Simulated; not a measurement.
# Se6Gd2Ba2Rh2, PBE: a self-consistent calculation at fixed positions

Program: an electronic-structure code (development build), plane waves with its own PAW datasets. The cell is a known structure type with other elements put in, then strained and with its atoms displaced. It was generated, and needn't be a real material.

## Input

Lengths are in Å, energies in eV and positions fractional. Keys for the starting density, mixing and convergence are left out.

```yaml
crystal:
  lattice:
    - [4.122044, 0.073673, 0.0094]
    - [1.938268, -6.676799, -0.056841]
    - [-0.023782, -0.093451, -10.243651]
  atoms:
    - { symbol: Se, position: [0.368785, 0.299648, 0.96016] }
    - { symbol: Se, position: [0.654181, 0.685688, 0.443633] }
    - { symbol: Se, position: [0.672628, 0.685968, 0.055695] }
    - { symbol: Se, position: [0.366515, 0.284943, 0.544775] }
    - { symbol: Gd, position: [0.980317, 0.01225, 0.986751] }
    - { symbol: Gd, position: [0.046814, 0.019252, 0.495111] }
    - { symbol: Ba, position: [0.771867, 0.481609, 0.758975] }
    - { symbol: Ba, position: [0.292004, 0.490133, 0.239339] }
    - { symbol: Se, position: [0.070001, 0.816248, 0.742843] }
    - { symbol: Se, position: [0.940136, 0.130731, 0.221583] }
    - { symbol: Rh, position: [0.497775, 0.050669, 0.755985] }
    - { symbol: Rh, position: [0.58318, 0.896927, 0.261512] }
kpoints:
  mp_grid: { grid: [5, 3, 2], shift: [0.5, 0.5, 0.0] }
magnetization:
  spin_polarized: false
scf:
  occupations: { method: fermi_dirac }
  lower_state_search: "off"
hamiltonian:
  pseudopotentials: { kind: paw }
  xc: pbe
basis:
  ecutwfc: 420
```

## Result

- Free energy: -76184.7944 eV per cell, -6348.7329 eV per atom (its zero depends on the PAW datasets)
- Energy extrapolated to zero smearing: -76183.9482 eV per cell
- Valence electrons: 186
- k-points at the start of the run: 16
- Spin: not polarised

Electrons near each atom are the smooth valence density's integral over a sphere (radii in Å: Se 1.40, Gd 1.40, Ba 1.40, Rh 1.40). The spheres may overlap, only waves up to 11 Å⁻¹ are summed, and the values aren't ionic charges.

| Atom | Electrons |
|---|---|
| Se 1 | 15.13 |
| Se 2 | 15.15 |
| Se 3 | 15.07 |
| Se 4 | 15.14 |
| Gd 5 | 15.98 |
| Gd 6 | 15.90 |
| Ba 7 | 7.45 |
| Ba 8 | 7.48 |
| Se 9 | 15.18 |
| Se 10 | 15.21 |
| Rh 11 | 16.13 |
| Rh 12 | 16.29 |

Long-wave Fourier components of the smooth valence density, as its integral over the cell times exp(-iG·r), in electrons:

| h k l | d, Å | Re | Im |
|---|---|---|---|
| 0 0 1 | 10.242 | 2.69 | -1.37 |
| 0 1 0 | 6.710 | 39.4 | 1.37 |
| 0 1 1 | 5.660 | 6.03 | -1.16 |
| 0 1 -1 | 5.566 | -7.90 | -3.64 |
| 0 0 2 | 5.121 | 5.48 | -0.43 |
| 0 1 2 | 4.107 | -16.9 | -10.0 |
| 0 1 -2 | 4.036 | -9.68 | -13.1 |
| 1 0 0 | 3.979 | -6.75 | 6.40 |
| 1 1 0 | 3.899 | -7.06 | 1.32 |
| 1 0 -1 | 3.721 | -15.4 | 5.71 |
| 1 0 1 | 3.697 | 21.7 | 7.13 |
| 1 1 1 | 3.646 | -18.7 | 5.91 |
| 1 1 -1 | 3.642 | 24.6 | 6.15 |
| 0 0 3 | 3.414 | -4.17 | -3.61 |

This state isn't known to be the ground state.
